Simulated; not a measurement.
# Si2Os4SbCu2Se4, PBE: a self-consistent calculation at fixed positions

Program: an electronic-structure code (development build), plane waves with its own PAW datasets. The cell is a stack of two films. It was generated, and needn't be a real material.

## Input

Lengths are in Å, energies in eV and positions fractional. Keys for the starting density, mixing and convergence are left out.

```yaml
crystal:
  lattice:
    - [5.940073, -0.040162, 0.039938]
    - [-2.863812, -5.273086, 0.011535]
    - [0.061379, -0.05397, 9.245241]
  atoms:
    - { symbol: Si, position: [0.968554, 0.850557, 0.229958] }
    - { symbol: Si, position: [0.702227, 0.097587, 0.241804] }
    - { symbol: Os, position: [0.832213, 0.477305, 0.082841] }
    - { symbol: Os, position: [0.338088, 0.947699, 0.078254] }
    - { symbol: Sb, position: [0.313764, 0.460007, 0.23548] }
    - { symbol: Cu, position: [0.468318, 0.68415, 0.76721] }
    - { symbol: Cu, position: [0.982536, 0.680278, 0.77513] }
    - { symbol: Os, position: [0.722925, 0.188538, 0.462175] }
    - { symbol: Os, position: [0.23741, 0.193196, 0.464478] }
    - { symbol: Se, position: [0.620247, 0.497773, 0.461669] }
    - { symbol: Se, position: [0.484121, 0.172532, 0.899974] }
    - { symbol: Se, position: [0.320609, 0.876058, 0.47795] }
    - { symbol: Se, position: [0.985867, 0.183325, 0.668511] }
kpoints:
  mp_grid: { grid: [4, 4, 2], shift: [0.0, 0.0, 0.5] }
magnetization:
  spin_polarized: false
scf:
  occupations: { method: fermi_dirac }
  lower_state_search: "off"
hamiltonian:
  pseudopotentials: { kind: paw }
  xc: pbe
basis:
  ecutwfc: 420
```

## Result

- Free energy: -88409.1162 eV per cell, -6800.7012 eV per atom (its zero depends on the PAW datasets)
- Energy extrapolated to zero smearing: -88408.9596 eV per cell
- Valence electrons: 189
- k-points at the start of the run: 16
- Spin: not polarised

Electrons near each atom are the smooth valence density's integral over a sphere (radii in Å: Si 1.40, Os 1.40, Sb 1.40, Cu 1.40, Se 1.40). The spheres may overlap, only waves up to 11 Å⁻¹ are summed, and the values aren't ionic charges.

| Atom | Electrons |
|---|---|
| Si 1 | 3.36 |
| Si 2 | 3.99 |
| Os 3 | 14.61 |
| Os 4 | 15.18 |
| Sb 5 | 12.99 |
| Cu 6 | 17.94 |
| Cu 7 | 17.98 |
| Os 8 | 15.47 |
| Os 9 | 15.50 |
| Se 10 | 15.77 |
| Se 11 | 15.57 |
| Se 12 | 15.59 |
| Se 13 | 15.09 |

Long-wave Fourier components of the smooth valence density, as its integral over the cell times exp(-iG·r), in electrons:

| h k l | d, Å | Re | Im |
|---|---|---|---|
| 0 0 1 | 9.244 | -21.1 | 10.7 |
| 0 1 0 | 5.292 | -5.24 | -8.58 |
| 1 0 0 | 5.239 | -20.3 | -12.8 |
| 1 -1 0 | 5.120 | -16.7 | -23.3 |
| 0 0 2 | 4.622 | 8.85 | 6.92 |
| 0 1 1 | 4.616 | -23.9 | 18.8 |
| 1 0 1 | 4.592 | -6.33 | 11.0 |
| 0 1 -1 | 4.570 | 12.4 | 12.9 |
| 1 0 -1 | 4.524 | 4.80 | -9.46 |
| 1 -1 1 | 4.490 | -24.2 | -17.0 |
| 1 -1 -1 | 4.468 | -10.5 | -17.3 |
| 0 1 2 | 3.501 | 24.7 | -30.9 |
| 1 0 2 | 3.496 | -20.5 | -21.1 |
| 0 1 -2 | 3.462 | 22.3 | -30.8 |

This state isn't known to be the ground state.
